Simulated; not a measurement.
# Bi2Cu2O6, r2SCAN: a self-consistent calculation at fixed positions

Program: an electronic-structure code (development build), plane waves with its own PAW datasets. The cell is a known structure type with other elements put in, at an estimated volume. It was generated, and needn't be a real material.

## Input

Lengths are in Å, energies in eV and positions fractional. Keys for the starting density, mixing and convergence are left out.

```yaml
crystal:
  lattice:
    - [2.81303755, 4.87232344, 0.0]
    - [-2.81303755, 4.87232344, 0.0]
    - [-2.81303755, 1.62410415, 4.66651945]
  atoms:
    - { symbol: Bi, position: [0.0, 0.0, 0.0] }
    - { symbol: Bi, position: [0.5, 0.0, 0.5] }
    - { symbol: Cu, position: [0.22084, 0.55832, 0.66252] }
    - { symbol: Cu, position: [0.72084, 0.55832, 0.16252] }
    - { symbol: O, position: [0.40019, 0.66452, 0.85837] }
    - { symbol: O, position: [0.93529, 0.54182, 0.85837] }
    - { symbol: O, position: [0.52289, 0.07692, 0.85837] }
    - { symbol: O, position: [0.43529, 0.66452, 0.35837] }
    - { symbol: O, position: [0.02289, 0.54182, 0.35837] }
    - { symbol: O, position: [0.90019, 0.07692, 0.35837] }
kpoints:
  mp_grid: { grid: [4, 5, 4], shift: [0.5, 0.5, 0.5] }
magnetization:
  spin_polarized: false
scf:
  occupations: { method: fermi_dirac }
  lower_state_search: "off"
hamiltonian:
  pseudopotentials: { kind: paw }
  xc: r2scan
basis:
  ecutwfc: 500
```

## Result

- Free energy: -41489.1045 eV per cell, -4148.9105 eV per atom (its zero depends on the PAW datasets)
- Energy extrapolated to zero smearing: -41489.0304 eV per cell
- Valence electrons: 104
- k-points at the start of the run: 40
- Spin: not polarised

Electrons near each atom are the smooth valence density's integral over a sphere (radii in Å: Bi 1.40, Cu 1.40, O 0.95). The spheres may overlap, only waves up to 11 Å⁻¹ are summed, and the values aren't ionic charges.

| Atom | Electrons |
|---|---|
| Bi 1 | 12.59 |
| Bi 2 | 12.59 |
| Cu 3 | 18.87 |
| Cu 4 | 18.87 |
| O 5 | 5.61 |
| O 6 | 5.61 |
| O 7 | 5.61 |
| O 8 | 5.61 |
| O 9 | 5.61 |
| O 10 | 5.61 |

Long-wave Fourier components of the smooth valence density, as its integral over the cell times exp(-iG·r), in electrons:

| h k l | d, Å | Re | Im |
|---|---|---|---|
| 0 1 0 | 3.999 | -16.0 | 18.1 |
| 1 0 -1 | 3.999 | -16.0 | 18.1 |
| 1 1 1 | 3.999 | -16.0 | -18.1 |
| 0 1 2 | 2.842 | 31.2 | 12.7 |
| 1 0 1 | 2.842 | 31.2 | 12.7 |
| 1 1 -1 | 2.842 | 31.2 | -12.7 |
| 1 2 1 | 2.813 | 33.0 | 0.00 |
| 1 -1 -1 | 2.813 | 33.0 | 0.00 |
| 2 1 0 | 2.813 | 33.0 | 0.00 |
| 1 -1 0 | 2.409 | -8.42 | 6.78 |
| 1 2 0 | 2.409 | 8.42 | 6.78 |
| 1 2 2 | 2.409 | -8.42 | 6.78 |
| 1 -1 -2 | 2.409 | 8.42 | 6.78 |
| 2 1 1 | 2.409 | 8.42 | -6.78 |

This state isn't known to be the ground state.
